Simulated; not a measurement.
# OAg, a composed functional: a self-consistent calculation at fixed positions

Program: an electronic-structure code (development build), plane waves with its own PAW datasets. The cell is a known structure type with other elements put in, then strained and with its atoms displaced. It was generated, and needn't be a real material.

## Input

Lengths are in Å, energies in eV and positions fractional. Keys for the starting density, mixing and convergence are left out.

```yaml
crystal:
  lattice:
    - [-0.140168, 2.388489, 2.419019]
    - [2.248225, 0.006817, 2.272034]
    - [2.258404, 2.251683, -0.003362]
  atoms:
    - { symbol: O, position: [0.510958, 0.440406, 0.665544] }
    - { symbol: Ag, position: [0.954118, 0.022524, 0.986469] }
kpoints:
  mp_grid: { grid: [4, 4, 4], shift: [0, 0, 0] }
magnetization:
  spin_polarized: false
scf:
  occupations: { method: fermi_dirac }
hamiltonian:
  pseudopotentials: { kind: paw }
  xc:
    exchange: pbe
    correlation: pbe
    exx: { coeff: 0.366, omega: 0.101 }
basis:
  ecutwfc: 420
```

## Result

The hybrid ran on the mesh above. Its free energy and density were then corrected to a 6×7×7 mesh, by adding the change that a PBE run showed between the two meshes.

- Free energy: -8157.9496 eV per cell, -4078.9748 eV per atom (its zero depends on the PAW datasets)
- Valence electrons: 25
- k-points at the start of the run: 36
- Spin: not polarised

Electrons near each atom are the smooth valence density's integral over a sphere (radii in Å: O 0.95, Ag 1.40). The spheres may overlap, only waves up to 11 Å⁻¹ are summed, and the values aren't ionic charges.

| Atom | Electrons |
|---|---|
| O 1 | 5.69 |
| Ag 2 | 18.37 |

Long-wave Fourier components of the smooth valence density, as its integral over the cell times exp(-iG·r), in electrons:

| h k l | d, Å | Re | Im |
|---|---|---|---|
| 1 0 0 | 2.852 | 7.30 | 3.77 |
| 0 0 1 | 2.638 | 9.30 | 4.47 |
| 1 1 1 | 2.633 | 8.06 | 5.34 |
| 0 1 0 | 2.624 | 7.46 | -3.10 |
| 1 1 0 | 2.341 | 13.4 | 2.56 |
| 0 1 1 | 2.317 | 12.8 | -2.75 |
| 1 0 1 | 2.311 | 11.1 | 0.45 |
| 1 0 -1 | 1.700 | 7.61 | 3.15 |
| 2 1 1 | 1.695 | 7.29 | 1.60 |
| 1 -1 0 | 1.682 | 8.01 | 1.71 |
| 1 2 1 | 1.598 | 7.55 | -0.17 |
| 0 1 -1 | 1.598 | 6.00 | 0.69 |
| 1 1 2 | 1.595 | 5.12 | -0.12 |
| 2 1 0 | 1.465 | 2.74 | 1.66 |

This state isn't known to be the ground state.
